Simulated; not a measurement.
# LaS2Rb, r2SCAN: a self-consistent calculation at fixed positions

Program: an electronic-structure code (development build), plane waves with its own PAW datasets. The cell is strained, with displaced atoms. It was generated, and needn't be a real material.

## Input

Lengths are in Å, energies in eV and positions fractional. Keys for the starting density, mixing and convergence are left out.

```yaml
crystal:
  lattice:
    - [4.203042, -0.072966, -0.020865]
    - [-2.164712, 3.828288, 0.04122]
    - [-2.159707, 1.363667, 7.87466]
  atoms:
    - { symbol: La, position: [0.465029, 0.542175, 0.507004] }
    - { symbol: S, position: [0.293112, 0.826447, 0.723567] }
    - { symbol: S, position: [0.785118, 0.263551, 0.285883] }
    - { symbol: Rb, position: [0.016317, 0.994905, 0.990829] }
kpoints:
  mp_grid: { grid: [5, 5, 3], shift: [0.5, 0.0, 0.0] }
magnetization:
  spin_polarized: false
scf:
  occupations: { method: fermi_dirac }
  lower_state_search: "off"
hamiltonian:
  pseudopotentials: { kind: paw }
  xc: r2scan
basis:
  ecutwfc: 500
```

## Result

- Free energy: -11362.6438 eV per cell, -2840.6609 eV per atom (its zero depends on the PAW datasets)
- Energy extrapolated to zero smearing: -11362.6438 eV per cell
- Valence electrons: 32
- k-points at the start of the run: 38
- Spin: not polarised

Electrons near each atom are the smooth valence density's integral over a sphere (radii in Å: La 1.40, S 1.32, Rb 1.40). The spheres may overlap, only waves up to 11 Å⁻¹ are summed, and the values aren't ionic charges.

| Atom | Electrons |
|---|---|
| La 1 | 8.09 |
| S 2 | 5.35 |
| S 3 | 5.33 |
| Rb 4 | 7.49 |

Long-wave Fourier components of the smooth valence density, as its integral over the cell times exp(-iG·r), in electrons:

| h k l | d, Å | Re | Im |
|---|---|---|---|
| 0 0 1 | 7.853 | -3.47 | 0.89 |
| 0 0 2 | 3.926 | 3.97 | 0.56 |
| 0 1 0 | 3.732 | 1.52 | 1.17 |
| 1 -1 -1 | 3.692 | 0.74 | -3.68 |
| 0 1 1 | 3.624 | 3.28 | 1.08 |
| 1 0 0 | 3.580 | -0.08 | -1.63 |
| 1 -1 0 | 3.538 | 2.66 | 1.47 |
| 1 0 -1 | 3.463 | 3.23 | 1.94 |
| 1 -1 -2 | 3.173 | 13.8 | 1.81 |
| 0 1 -1 | 3.164 | 14.0 | -2.43 |
| 1 0 1 | 3.085 | 13.8 | -1.03 |
| 0 1 2 | 2.976 | 1.45 | 1.59 |
| 1 -1 1 | 2.901 | 2.45 | -1.96 |
| 1 0 -2 | 2.873 | 2.32 | -2.39 |

This state isn't known to be the ground state.
